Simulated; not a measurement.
# Ge2Ag2Ba, ωPBEh: a self-consistent calculation at fixed positions

Program: an electronic-structure code (development build), plane waves with its own PAW datasets. The cell is strained, with displaced atoms. It was generated, and needn't be a real material.

## Input

Lengths are in Å, energies in eV and positions fractional. Keys for the starting density, mixing and convergence are left out.

```yaml
crystal:
  lattice:
    - [-0.002148, 4.597856, 0.049962]
    - [4.499497, -0.002148, -0.07344]
    - [2.334382, 2.239547, -5.391839]
  atoms:
    - { symbol: Ge, position: [0.401234, 0.40994, 0.238789] }
    - { symbol: Ge, position: [0.640403, 0.655965, 0.726191] }
    - { symbol: Ag, position: [0.737356, 0.260157, 0.491387] }
    - { symbol: Ag, position: [0.234697, 0.778644, 0.458478] }
    - { symbol: Ba, position: [0.993401, 0.015692, 0.992944] }
kpoints:
  mp_grid: { grid: [3, 3, 2], shift: [0, 0, 0] }
magnetization:
  spin_polarized: false
scf:
  occupations: { method: cold, width: 0.0499 }
hamiltonian:
  pseudopotentials: { kind: paw }
  xc: wpbeh
basis:
  ecutwfc: 420
```

## Result

The hybrid ran on the mesh above. Its free energy and density were then corrected to a 4×5×4 mesh, by adding the change that a PBE run showed between the two meshes.

- Free energy: -29725.2394 eV per cell, -5945.0479 eV per atom (its zero depends on the PAW datasets)
- Valence electrons: 76
- k-points at the start of the run: 10
- Spin: not polarised

Electrons near each atom are the smooth valence density's integral over a sphere (radii in Å: Ge 1.40, Ag 1.40, Ba 1.40). The spheres may overlap, only waves up to 11 Å⁻¹ are summed, and the values aren't ionic charges.

| Atom | Electrons |
|---|---|
| Ge 1 | 12.99 |
| Ge 2 | 12.93 |
| Ag 3 | 18.26 |
| Ag 4 | 18.24 |
| Ba 5 | 7.37 |

Long-wave Fourier components of the smooth valence density, as its integral over the cell times exp(-iG·r), in electrons:

| h k l | d, Å | Re | Im |
|---|---|---|---|
| 0 0 1 | 5.377 | -26.7 | -4.97 |
| 1 0 0 | 4.261 | -10.7 | 2.42 |
| 0 1 1 | 4.198 | -8.25 | 1.22 |
| 1 0 1 | 4.194 | -12.7 | -0.05 |
| 0 1 0 | 4.103 | -8.68 | 2.56 |
| 1 -1 0 | 3.216 | -2.10 | -3.46 |
| 1 1 1 | 3.214 | -3.00 | -7.84 |
| 1 0 -1 | 2.857 | 18.4 | -3.36 |
| 0 1 2 | 2.848 | 13.9 | -0.54 |
| 1 -1 -1 | 2.807 | 26.6 | 1.55 |
| 1 0 2 | 2.798 | 22.1 | 3.68 |
| 1 1 2 | 2.768 | 23.1 | 6.89 |
| 0 1 -1 | 2.760 | 11.8 | -3.51 |
| 1 1 0 | 2.749 | 27.2 | -1.23 |

This state isn't known to be the ground state.
